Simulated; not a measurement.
# ScMn, a composed functional: a self-consistent calculation at fixed positions

Program: an electronic-structure code (development build), plane waves with its own PAW datasets. The cell is a known structure type with other elements put in, then strained and with its atoms displaced. It was generated, and needn't be a real material.

## Input

Lengths are in Å, energies in eV and positions fractional. Keys for the starting density, mixing and convergence are left out.

```yaml
crystal:
  lattice:
    - [3.092759, 0.028566, -0.023016]
    - [0.028566, 3.060466, -0.000586]
    - [-0.023016, -0.000586, 3.093375]
  atoms:
    - { symbol: Sc, position: [0.495113, 0.497742, 0.48749] }
    - { symbol: Mn, position: [0.997446, 0.009948, 0.998439], spin: 4.5 }
kpoints:
  mp_grid: { grid: [6, 6, 6], shift: [0, 0, 0] }
magnetization:
  spin_polarized: true
scf:
  occupations: { method: fermi_dirac }
hamiltonian:
  pseudopotentials: { kind: paw }
  xc:
    exchange: pbe
    correlation: pbe
    exx: { coeff: 0.422, omega: 0.234 }
basis:
  ecutwfc: 420
```

## Result

- Free energy: -6032.9216 eV per cell, -3016.4608 eV per atom (its zero depends on the PAW datasets)
- Energy extrapolated to zero smearing: -6032.9077 eV per cell
- Valence electrons: 26
- k-points at the start of the run: 112
- Spin: collinear
- Total spin moment of the cell: about 3.0 μB

Electrons near each atom are the smooth valence density's integral over a sphere (radii in Å: Sc 1.40, Mn 1.40). The spheres may overlap, only waves up to 11 Å⁻¹ are summed, and the values aren't ionic charges. The spin moments are the program's own, from other spheres that don't overlap.

| Atom | Electrons | Spin moment, μB |
|---|---|---|
| Sc 1 | 9.99 | -0.46 |
| Mn 2 | 14.61 | 3.88 |

Long-wave Fourier components of the smooth valence density, as its integral over the cell times exp(-iG·r), in electrons:

| h k l | d, Å | Re | Im |
|---|---|---|---|
| 0 0 1 | 3.093 | 4.11 | -0.41 |
| 1 0 0 | 3.092 | 4.09 | -0.03 |
| 0 1 0 | 3.060 | 4.06 | -0.75 |
| 1 0 -1 | 2.203 | 12.7 | -0.17 |
| 1 1 0 | 2.196 | 12.7 | -0.18 |
| 0 1 -1 | 2.176 | 12.5 | -0.87 |
| 0 1 1 | 2.175 | 12.5 | -0.01 |
| 1 0 1 | 2.171 | 12.5 | 0.70 |
| 1 -1 0 | 2.155 | 12.4 | 0.70 |
| 1 1 -1 | 1.799 | 3.15 | -0.25 |
| 1 1 1 | 1.781 | 3.15 | -0.65 |
| 1 -1 -1 | 1.777 | 3.12 | 0.65 |
| 1 -1 1 | 1.760 | 3.09 | 0.25 |
| 0 0 2 | 1.547 | 8.16 | 0.52 |

This state isn't known to be the ground state.
